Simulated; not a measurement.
# Cu2As2O7, a composed functional: a self-consistent calculation at fixed positions

Program: an electronic-structure code (development build), plane waves with its own PAW datasets. The cell is strained, with displaced atoms. It was generated, and needn't be a real material.

## Input

Lengths are in Å, energies in eV and positions fractional. Keys for the starting density, mixing and convergence are left out.

```yaml
crystal:
  lattice:
    - [3.563996, 4.241413, 0.067029]
    - [3.652873, -4.317632, -0.057566]
    - [1.702803, -0.086791, -4.554066]
  atoms:
    - { symbol: Cu, position: [0.318548, 0.688132, 0.494389] }
    - { symbol: Cu, position: [0.686744, 0.315879, 0.500077] }
    - { symbol: As, position: [0.201788, 0.196576, 0.097186] }
    - { symbol: As, position: [0.797167, 0.799872, 0.901746] }
    - { symbol: O, position: [0.999749, 0.004627, 0.999564] }
    - { symbol: O, position: [0.4039, 0.400117, 0.76422] }
    - { symbol: O, position: [0.603833, 0.597481, 0.237579] }
    - { symbol: O, position: [0.393357, 0.063468, 0.300337] }
    - { symbol: O, position: [0.930205, 0.60625, 0.70854] }
    - { symbol: O, position: [0.616088, 0.941707, 0.693758] }
    - { symbol: O, position: [0.06068, 0.395855, 0.303372] }
kpoints:
  mp_grid: { grid: [4, 4, 4], shift: [0.5, 0.0, 0.0] }
magnetization:
  spin_polarized: false
scf:
  occupations: { method: fermi_dirac }
  lower_state_search: "off"
hamiltonian:
  pseudopotentials: { kind: paw }
  xc: { exchange: { b88: 0.9, pbe: 0.1 }, correlation: pbe }
basis:
  ecutwfc: 420
```

## Result

- Free energy: -26968.1991 eV per cell, -2451.6545 eV per atom (its zero depends on the PAW datasets)
- Energy extrapolated to zero smearing: -26968.1107 eV per cell
- Valence electrons: 110
- k-points at the start of the run: 32
- Spin: not polarised

Electrons near each atom are the smooth valence density's integral over a sphere (radii in Å: Cu 1.40, As 1.40, O 0.95). The spheres may overlap, only waves up to 11 Å⁻¹ are summed, and the values aren't ionic charges.

| Atom | Electrons |
|---|---|
| Cu 1 | 18.52 |
| Cu 2 | 18.66 |
| As 3 | 16.06 |
| As 4 | 16.13 |
| O 5 | 5.98 |
| O 6 | 5.72 |
| O 7 | 5.73 |
| O 8 | 5.68 |
| O 9 | 5.63 |
| O 10 | 5.69 |
| O 11 | 5.58 |

Long-wave Fourier components of the smooth valence density, as its integral over the cell times exp(-iG·r), in electrons:

| h k l | d, Å | Re | Im |
|---|---|---|---|
| 0 1 0 | 5.329 | -7.36 | -0.08 |
| 1 0 0 | 5.282 | -8.09 | 1.01 |
| 0 0 1 | 4.555 | -14.0 | -0.44 |
| 1 -1 0 | 4.277 | 6.69 | -0.38 |
| 0 1 1 | 4.108 | 6.43 | -0.04 |
| 1 0 1 | 3.986 | 5.33 | -0.06 |
| 1 1 0 | 3.381 | 2.67 | -1.10 |
| 1 1 1 | 3.326 | -54.1 | 0.04 |
| 1 -1 -1 | 3.165 | 44.6 | -1.28 |
| 1 0 -1 | 3.084 | 35.3 | -0.61 |
| 1 -1 1 | 3.073 | 44.1 | 0.26 |
| 0 1 -1 | 3.049 | 33.2 | -0.23 |
| 0 2 1 | 2.666 | -2.98 | -1.16 |
| 0 2 0 | 2.665 | -18.9 | -0.29 |

This state isn't known to be the ground state.
